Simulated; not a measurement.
# Hg2Cl8PdRb2, PBE: a self-consistent calculation at fixed positions

Program: an electronic-structure code (development build), plane waves with its own PAW datasets. The cell is strained, with displaced atoms. It was generated, and needn't be a real material.

## Input

Lengths are in Å, energies in eV and positions fractional. Keys for the starting density, mixing and convergence are left out.

```yaml
crystal:
  lattice:
    - [5.767209, 3.395108, -0.285701]
    - [5.780433, -3.417309, -0.171232]
    - [3.755117, 0.148662, -9.241092]
  atoms:
    - { symbol: Hg, position: [0.134888, 0.136144, 0.599693], spin: 0.0 }
    - { symbol: Hg, position: [0.864645, 0.871276, 0.398857], spin: 0.0 }
    - { symbol: Cl, position: [0.912537, 0.912299, 0.691184], spin: 0.0 }
    - { symbol: Cl, position: [0.083188, 0.078249, 0.307966], spin: 0.0 }
    - { symbol: Cl, position: [0.892806, 0.367525, 0.866777], spin: 0.0 }
    - { symbol: Cl, position: [0.633379, 0.0976, 0.136173], spin: 0.0 }
    - { symbol: Cl, position: [0.102254, 0.634412, 0.131949], spin: 0.0 }
    - { symbol: Cl, position: [0.373476, 0.904216, 0.863361], spin: 0.0 }
    - { symbol: Pd, position: [0.99888, 0.997287, 0.000641], spin: 1.0 }
    - { symbol: Rb, position: [0.373344, 0.376159, 0.833348], spin: 0.0 }
    - { symbol: Rb, position: [0.627206, 0.627095, 0.165372], spin: 0.0 }
    - { symbol: Cl, position: [0.348649, 0.340632, 0.503846], spin: 0.0 }
    - { symbol: Cl, position: [0.651754, 0.649537, 0.504046], spin: 0.0 }
kpoints:
  mp_grid: { grid: [3, 3, 2], shift: [0.0, 0.5, 0.5] }
magnetization:
  spin_polarized: true
scf:
  occupations: { method: methfessel_paxton, width: 0.0418 }
hamiltonian:
  pseudopotentials: { kind: paw }
  xc: pbe
basis:
  ecutwfc: 420
```

## Result

- Free energy: -49783.2981 eV per cell, -3829.4845 eV per atom (its zero depends on the PAW datasets)
- Energy extrapolated to zero smearing: -49783.2981 eV per cell
- Valence electrons: 132
- k-points at the start of the run: 9
- Spin: collinear, with every site's spin moment under 0.01 μB

Electrons near each atom are the smooth valence density's integral over a sphere (radii in Å: Hg 1.40, Cl 1.28, Pd 1.40, Rb 1.40). The spheres may overlap, only waves up to 11 Å⁻¹ are summed, and the values aren't ionic charges.

| Atom | Electrons |
|---|---|
| Hg 1 | 18.64 |
| Hg 2 | 18.65 |
| Cl 3 | 6.20 |
| Cl 4 | 6.27 |
| Cl 5 | 6.27 |
| Cl 6 | 6.32 |
| Cl 7 | 6.30 |
| Cl 8 | 6.29 |
| Pd 9 | 17.65 |
| Rb 10 | 7.46 |
| Rb 11 | 7.46 |
| Cl 12 | 6.31 |
| Cl 13 | 6.25 |

Long-wave Fourier components of the smooth valence density, as its integral over the cell times exp(-iG·r), in electrons:

| h k l | d, Å | Re | Im |
|---|---|---|---|
| 0 0 1 | 9.082 | -5.49 | 0.20 |
| 0 1 0 | 5.762 | 34.5 | -0.06 |
| 1 1 1 | 5.684 | 35.0 | -0.58 |
| 1 0 0 | 5.673 | 33.2 | 0.63 |
| 1 0 1 | 5.468 | 15.8 | -0.30 |
| 0 1 1 | 5.368 | 15.2 | -0.01 |
| 1 1 0 | 5.263 | 10.6 | 0.61 |
| 0 0 2 | 4.541 | 18.4 | -0.64 |
| 0 1 -1 | 4.482 | -21.2 | 1.72 |
| 1 1 2 | 4.470 | -7.44 | 0.76 |
| 1 0 -1 | 4.346 | -20.3 | 0.82 |
| 1 0 2 | 4.080 | 2.23 | -0.19 |
| 0 1 2 | 3.967 | 2.46 | 0.34 |
| 1 1 -1 | 3.907 | 2.21 | 1.24 |

This state isn't known to be the ground state.
